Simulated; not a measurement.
# Ce4Pd4Pb2, a composed functional: a self-consistent calculation at fixed positions

Program: an electronic-structure code (development build), plane waves with its own PAW datasets. The cell matches entry 1532871 of the Crystallography Open Database, at 0.982 times its volume per atom.

## Input

Lengths are in Å, energies in eV and positions fractional. Keys for the starting density, mixing and convergence are left out.

```yaml
crystal:
  lattice:
    - [7.864002, 0.0, 0.0]
    - [0.0, 7.864002, 0.0]
    - [0.0, 0.0, 3.843631]
  atoms:
    - { symbol: Ce, position: [0.1773, 0.6773, 0.5] }
    - { symbol: Ce, position: [0.3227, 0.1773, 0.5] }
    - { symbol: Ce, position: [0.8227, 0.3227, 0.5] }
    - { symbol: Ce, position: [0.6773, 0.8227, 0.5] }
    - { symbol: Pd, position: [0.376, 0.876, 0.0] }
    - { symbol: Pd, position: [0.124, 0.376, 0.0] }
    - { symbol: Pd, position: [0.624, 0.124, 0.0] }
    - { symbol: Pd, position: [0.876, 0.624, 0.0] }
    - { symbol: Pb, position: [0.0, 0.0, 0.0] }
    - { symbol: Pb, position: [0.5, 0.5, 0.0] }
kpoints:
  mp_grid: { grid: [3, 3, 5], shift: [0.0, 0.0, 0.5] }
magnetization:
  spin_polarized: false
scf:
  occupations: { method: fermi_dirac }
  lower_state_search: standard
hamiltonian:
  pseudopotentials: { kind: paw }
  xc: { exchange: r2scan, correlation: pbesol }
basis:
  ecutwfc: 500
```

## Result

- Free energy: -78254.2241 eV per cell, -7825.4224 eV per atom (its zero depends on the PAW datasets)
- Energy extrapolated to zero smearing: -78253.8646 eV per cell
- Valence electrons: 148
- k-points at the start of the run: 9
- Spin: not polarised

Electrons near each atom are the smooth valence density's integral over a sphere (radii in Å: Ce 1.40, Pd 1.40, Pb 1.40). The spheres may overlap, only waves up to 11 Å⁻¹ are summed, and the values aren't ionic charges.

| Atom | Electrons |
|---|---|
| Ce 1 | 9.33 |
| Ce 2 | 9.33 |
| Ce 3 | 9.33 |
| Ce 4 | 9.33 |
| Pd 5 | 17.42 |
| Pd 6 | 17.42 |
| Pd 7 | 17.42 |
| Pd 8 | 17.42 |
| Pb 9 | 12.13 |
| Pb 10 | 12.13 |

Long-wave Fourier components of the smooth valence density, as its integral over the cell times exp(-iG·r), in electrons:

| h k l | d, Å | Re | Im |
|---|---|---|---|
| 1 1 0 | 5.561 | -15.9 | 0.00 |
| 1 -1 0 | 5.561 | -15.9 | 0.00 |
| 0 2 0 | 3.932 | 3.70 | 0.00 |
| 2 0 0 | 3.932 | 3.70 | 0.00 |
| 0 0 1 | 3.844 | 48.2 | 0.00 |
| 1 2 0 | 3.517 | 20.4 | 0.00 |
| 1 -2 0 | 3.517 | -20.4 | 0.00 |
| 2 1 0 | 3.517 | -20.4 | 0.00 |
| 2 -1 0 | 3.517 | 20.4 | 0.00 |
| 1 1 1 | 3.162 | -4.96 | 0.00 |
| 1 1 -1 | 3.162 | -4.96 | 0.00 |
| 1 -1 1 | 3.162 | -4.96 | 0.00 |
| 1 -1 -1 | 3.162 | -4.96 | 0.00 |
| 2 2 0 | 2.780 | 19.7 | 0.00 |

This state isn't known to be the ground state.
